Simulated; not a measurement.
# Cu2O4Ba2, PBEsol with spin-orbit coupling: a self-consistent calculation at fixed positions

Program: an electronic-structure code (development build), plane waves with its own PAW datasets. The cell is a known structure type with other elements put in, at an estimated volume. It was generated, and needn't be a real material.

## Input

Lengths are in Å, energies in eV and positions fractional. Keys for the starting density, mixing and convergence are left out.

```yaml
crystal:
  lattice:
    - [2.893434, 4.645653, 0.0]
    - [2.893434, -4.645653, 0.0]
    - [0.0, 0.0, -4.776943]
  atoms:
    - { symbol: Cu, position: [0.0, 0.0, 0.0], spin: 1, spin_axis: [0.52374, 0.12874, 0.84209] }
    - { symbol: Cu, position: [0.0, 0.0, 0.5], spin: 1, spin_axis: [0.52374, 0.12874, 0.84209] }
    - { symbol: O, position: [0.333, 0.167, 0.75] }
    - { symbol: O, position: [0.667, 0.833, 0.25] }
    - { symbol: O, position: [0.167, 0.333, 0.25] }
    - { symbol: O, position: [0.833, 0.667, 0.75] }
    - { symbol: Ba, position: [0.344, 0.656, 0.75] }
    - { symbol: Ba, position: [0.656, 0.344, 0.25] }
kpoints:
  mp_grid: { grid: [4, 4, 4], shift: [0.5, 0.5, 0.0] }
magnetization:
  noncollinear: true
  spin_orbit: true
scf:
  occupations: { method: methfessel_paxton, width: 0.1652 }
hamiltonian:
  pseudopotentials: { kind: paw_fr }
  xc: pbesol
basis:
  ecutwfc: 420
```

## Result

- Free energy: -27158.8858 eV per cell, -3394.8607 eV per atom (its zero depends on the PAW datasets)
- Energy extrapolated to zero smearing: -27158.8866 eV per cell
- Valence electrons: 82
- k-points at the start of the run: 32
- Spin: spinor wavefunctions
- Total spin moment of the cell: about (0.1, 0.2, 1.8) μB

Electrons near each atom are the smooth valence density's integral over a sphere (radii in Å: Cu 1.40, O 0.95, Ba 1.40). The spheres may overlap, only waves up to 11 Å⁻¹ are summed, and the values aren't ionic charges. The spin moments are the program's own, under a smooth weight round each atom that overlaps its neighbours', so an atom can show some of a neighbour's spin and they needn't add up to the total.

| Atom | Electrons | Spin moment (x, y, z), μB |
|---|---|---|
| Cu 1 | 18.96 | 0.03, 0.14, 0.44 |
| Cu 2 | 18.96 | 0.03, -0.03, 0.46 |
| O 3 | 5.57 | 0.02, 0.03, 0.25 |
| O 4 | 5.57 | 0.02, 0.03, 0.25 |
| O 5 | 5.57 | 0.02, 0.03, 0.25 |
| O 6 | 5.57 | 0.02, 0.03, 0.25 |
| Ba 7 | 7.39 | 0.00, 0.00, 0.01 |
| Ba 8 | 7.39 | 0.00, 0.00, 0.01 |

Long-wave Fourier components of the smooth valence density, as the integral over the cell of the density times exp(-iG·r), in electrons:

| h k l | d, Å | Re | Im |
|---|---|---|---|
| 0 1 0 | 4.912 | 26.6 | 0.00 |
| 1 0 0 | 4.912 | 26.6 | 0.00 |
| 1 -1 0 | 4.646 | 39.8 | 0.00 |
| 0 1 1 | 3.425 | -7.22 | 0.00 |
| 0 1 -1 | 3.425 | 7.22 | 0.00 |
| 1 0 1 | 3.425 | 7.22 | 0.00 |
| 1 0 -1 | 3.425 | -7.22 | 0.00 |
| 1 -1 1 | 3.330 | 8.99 | 0.00 |
| 1 -1 -1 | 3.330 | -8.99 | 0.00 |
| 1 1 0 | 2.893 | 17.3 | 0.00 |
| 1 -2 0 | 2.731 | 33.2 | 0.00 |
| 2 -1 0 | 2.731 | 33.2 | 0.00 |
| 0 2 0 | 2.456 | 16.8 | 0.00 |
| 2 0 0 | 2.456 | 16.8 | 0.00 |

This state isn't known to be the ground state.
